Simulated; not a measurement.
# Cl8Sb2PdHg2, r2SCAN: a self-consistent calculation at fixed positions

Program: an electronic-structure code (development build), plane waves with its own PAW datasets. The cell is a known structure type with other elements put in, at an estimated volume. It was generated, and needn't be a real material.

## Input

Lengths are in Å, energies in eV and positions fractional. Keys for the starting density, mixing and convergence are left out.

```yaml
crystal:
  lattice:
    - [5.632694, 3.33657, 0.0]
    - [5.632694, -3.33657, 0.0]
    - [3.200082, 0.0, -9.12778]
  atoms:
    - { symbol: Cl, position: [0.9177, 0.9177, 0.695] }
    - { symbol: Cl, position: [0.0823, 0.0823, 0.305] }
    - { symbol: Sb, position: [0.3982, 0.3982, 0.8356] }
    - { symbol: Sb, position: [0.6018, 0.6018, 0.1644] }
    - { symbol: Pd, position: [0.0, 0.0, 0.0] }
    - { symbol: Cl, position: [0.3494, 0.3494, 0.494] }
    - { symbol: Cl, position: [0.6506, 0.6506, 0.506] }
    - { symbol: Hg, position: [0.134, 0.134, 0.5993] }
    - { symbol: Hg, position: [0.866, 0.866, 0.4007] }
    - { symbol: Cl, position: [0.8965, 0.3759, 0.8711] }
    - { symbol: Cl, position: [0.6241, 0.1035, 0.1289] }
    - { symbol: Cl, position: [0.1035, 0.6241, 0.1289] }
    - { symbol: Cl, position: [0.3759, 0.8965, 0.8711] }
kpoints:
  mp_grid: { grid: [3, 3, 2], shift: [0.0, 0.0, 0.5] }
magnetization:
  spin_polarized: false
scf:
  occupations: { method: fermi_dirac }
  lower_state_search: "off"
hamiltonian:
  pseudopotentials: { kind: paw }
  xc: r2scan
basis:
  ecutwfc: 500
```

## Result

- Free energy: -56311.8493 eV per cell, -4331.6807 eV per atom (its zero depends on the PAW datasets)
- Energy extrapolated to zero smearing: -56311.6540 eV per cell
- Valence electrons: 144
- k-points at the start of the run: 6
- Spin: not polarised

Electrons near each atom are the smooth valence density's integral over a sphere (radii in Å: Cl 1.28, Sb 1.40, Pd 1.40, Hg 1.40). The spheres may overlap, only waves up to 11 Å⁻¹ are summed, and the values aren't ionic charges.

| Atom | Electrons |
|---|---|
| Cl 1 | 6.23 |
| Cl 2 | 6.23 |
| Sb 3 | 12.68 |
| Sb 4 | 12.68 |
| Pd 5 | 17.52 |
| Cl 6 | 6.22 |
| Cl 7 | 6.22 |
| Hg 8 | 18.60 |
| Hg 9 | 18.60 |
| Cl 10 | 6.22 |
| Cl 11 | 6.22 |
| Cl 12 | 6.22 |
| Cl 13 | 6.22 |

Long-wave Fourier components of the smooth valence density, as its integral over the cell times exp(-iG·r), in electrons:

| h k l | d, Å | Re | Im |
|---|---|---|---|
| 0 0 1 | 9.128 | 1.29 | 0.00 |
| 0 1 0 | 5.652 | 22.9 | 0.00 |
| 1 0 0 | 5.652 | 22.9 | 0.00 |
| 1 1 1 | 5.443 | 28.6 | 0.00 |
| 1 1 0 | 5.316 | 17.6 | 0.00 |
| 0 1 1 | 5.235 | 13.4 | 0.00 |
| 1 0 1 | 5.235 | 13.4 | 0.00 |
| 0 0 2 | 4.564 | 15.3 | 0.00 |
| 0 1 -1 | 4.466 | -29.2 | 0.00 |
| 1 0 -1 | 4.466 | -29.2 | 0.00 |
| 1 1 2 | 4.221 | -20.2 | 0.00 |
| 1 1 -1 | 4.048 | 13.2 | 0.00 |
| 0 1 2 | 3.902 | 10.8 | 0.00 |
| 1 0 2 | 3.902 | 10.8 | 0.00 |

This state isn't known to be the ground state.
